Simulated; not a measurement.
# RhHg2In8, PBE: a self-consistent calculation at fixed positions

Program: an electronic-structure code (development build), plane waves with its own PAW datasets. The cell is a known structure type with other elements put in, then strained and with its atoms displaced. It was generated, and needn't be a real material.

## Input

Lengths are in Å, energies in eV and positions fractional. Keys for the starting density, mixing and convergence are left out.

```yaml
crystal:
  lattice:
    - [4.653663, 0.033719, 0.087658]
    - [0.033719, 4.761754, 0.091563]
    - [0.230322, 0.240581, 12.214206]
  atoms:
    - { symbol: Rh, position: [0.00885, 0.105944, 0.994035] }
    - { symbol: Hg, position: [0.009079, 0.026731, 0.304402] }
    - { symbol: Hg, position: [0.053411, 0.981761, 0.712896] }
    - { symbol: In, position: [0.514001, 0.977847, 0.505491] }
    - { symbol: In, position: [0.954257, 0.509972, 0.506081] }
    - { symbol: In, position: [0.467306, 0.02857, 0.104348] }
    - { symbol: In, position: [0.019958, 0.513588, 0.105239] }
    - { symbol: In, position: [0.458033, 0.03704, 0.896687] }
    - { symbol: In, position: [0.012695, 0.517389, 0.884816] }
    - { symbol: In, position: [0.519798, 0.536913, 0.296677] }
    - { symbol: In, position: [0.505961, 0.475259, 0.69043] }
kpoints:
  mp_grid: { grid: [4, 4, 2], shift: [0.5, 0.0, 0.0] }
magnetization:
  spin_polarized: false
scf:
  occupations: { method: fermi_dirac }
  lower_state_search: "off"
hamiltonian:
  pseudopotentials: { kind: paw }
  xc: pbe
basis:
  ecutwfc: 420
```

## Result

- Free energy: -78810.4986 eV per cell, -7164.5908 eV per atom (its zero depends on the PAW datasets)
- Energy extrapolated to zero smearing: -78810.4195 eV per cell
- Valence electrons: 161
- k-points at the start of the run: 16
- Spin: not polarised

Electrons near each atom are the smooth valence density's integral over a sphere (radii in Å: Rh 1.40, Hg 1.40, In 1.40). The spheres may overlap, only waves up to 11 Å⁻¹ are summed, and the values aren't ionic charges.

| Atom | Electrons |
|---|---|
| Rh 1 | 16.75 |
| Hg 2 | 18.54 |
| Hg 3 | 18.56 |
| In 4 | 11.35 |
| In 5 | 11.36 |
| In 6 | 11.59 |
| In 7 | 11.60 |
| In 8 | 11.70 |
| In 9 | 11.68 |
| In 10 | 11.34 |
| In 11 | 11.38 |

Long-wave Fourier components of the smooth valence density, as its integral over the cell times exp(-iG·r), in electrons:

| h k l | d, Å | Re | Im |
|---|---|---|---|
| 0 0 1 | 12.201 | 11.5 | 2.32 |
| 0 0 2 | 6.101 | 0.34 | 1.53 |
| 0 1 0 | 4.759 | 23.1 | -8.99 |
| 1 0 0 | 4.651 | 25.5 | -8.40 |
| 0 1 1 | 4.492 | 8.22 | -11.4 |
| 1 0 1 | 4.401 | 16.5 | -7.53 |
| 0 1 -1 | 4.377 | 8.79 | -12.3 |
| 1 0 -1 | 4.293 | 6.40 | -9.40 |
| 0 0 3 | 4.067 | 16.9 | 0.89 |
| 0 1 2 | 3.824 | 1.85 | -2.74 |
| 1 0 2 | 3.767 | -0.42 | 10.4 |
| 0 1 -2 | 3.684 | -0.54 | -11.1 |
| 1 0 -2 | 3.634 | 2.72 | -0.58 |
| 1 1 0 | 3.348 | 2.33 | -15.2 |

This state isn't known to be the ground state.
